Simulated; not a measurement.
# SrTl, PBEsol: a self-consistent calculation at fixed positions

Program: an electronic-structure code (development build), plane waves with its own PAW datasets. The cell is a known structure type with other elements put in, then strained and with its atoms displaced. It was generated, and needn't be a real material.

## Input

Lengths are in Å, energies in eV and positions fractional. Keys for the starting density, mixing and convergence are left out.

```yaml
crystal:
  lattice:
    - [4.051407, -0.001155, 0.027442]
    - [-0.001155, 4.116218, 0.021076]
    - [0.027442, 0.021076, 4.096297]
  atoms:
    - { symbol: Sr, position: [0.995043, 0.988303, 0.978944] }
    - { symbol: Tl, position: [0.492503, 0.51503, 0.483648] }
kpoints:
  mp_grid: { grid: [5, 5, 5], shift: [0.5, 0.0, 0.5] }
magnetization:
  spin_polarized: false
scf:
  occupations: { method: fermi_dirac }
  lower_state_search: "off"
hamiltonian:
  pseudopotentials: { kind: paw }
  xc: pbesol
basis:
  ecutwfc: 420
```

## Result

- Free energy: -14788.8339 eV per cell, -7394.4169 eV per atom (its zero depends on the PAW datasets)
- Energy extrapolated to zero smearing: -14788.8161 eV per cell
- Valence electrons: 23
- k-points at the start of the run: 63
- Spin: not polarised

Electrons near each atom are the smooth valence density's integral over a sphere (radii in Å: Sr 1.40, Tl 1.40). The spheres may overlap, only waves up to 11 Å⁻¹ are summed, and the values aren't ionic charges.

| Atom | Electrons |
|---|---|
| Sr 1 | 8.01 |
| Tl 2 | 11.30 |

Long-wave Fourier components of the smooth valence density, as its integral over the cell times exp(-iG·r), in electrons:

| h k l | d, Å | Re | Im |
|---|---|---|---|
| 0 1 0 | 4.116 | -2.89 | 1.32 |
| 0 0 1 | 4.096 | -2.88 | -0.11 |
| 1 0 0 | 4.051 | -2.86 | -0.23 |
| 0 1 1 | 2.918 | 11.0 | 0.96 |
| 1 0 1 | 2.900 | 10.9 | 1.70 |
| 0 1 -1 | 2.889 | 10.8 | -1.55 |
| 1 -1 0 | 2.888 | 10.9 | 0.75 |
| 1 1 0 | 2.886 | 10.9 | 0.14 |
| 1 0 -1 | 2.861 | 10.8 | -0.80 |
| 1 1 1 | 2.378 | -1.74 | 0.52 |
| 1 -1 1 | 2.363 | -1.50 | -0.91 |
| 1 -1 -1 | 2.358 | -1.68 | -0.77 |
| 1 1 -1 | 2.341 | -1.56 | 0.64 |
| 0 2 0 | 2.058 | 6.39 | -0.39 |

This state isn't known to be the ground state.
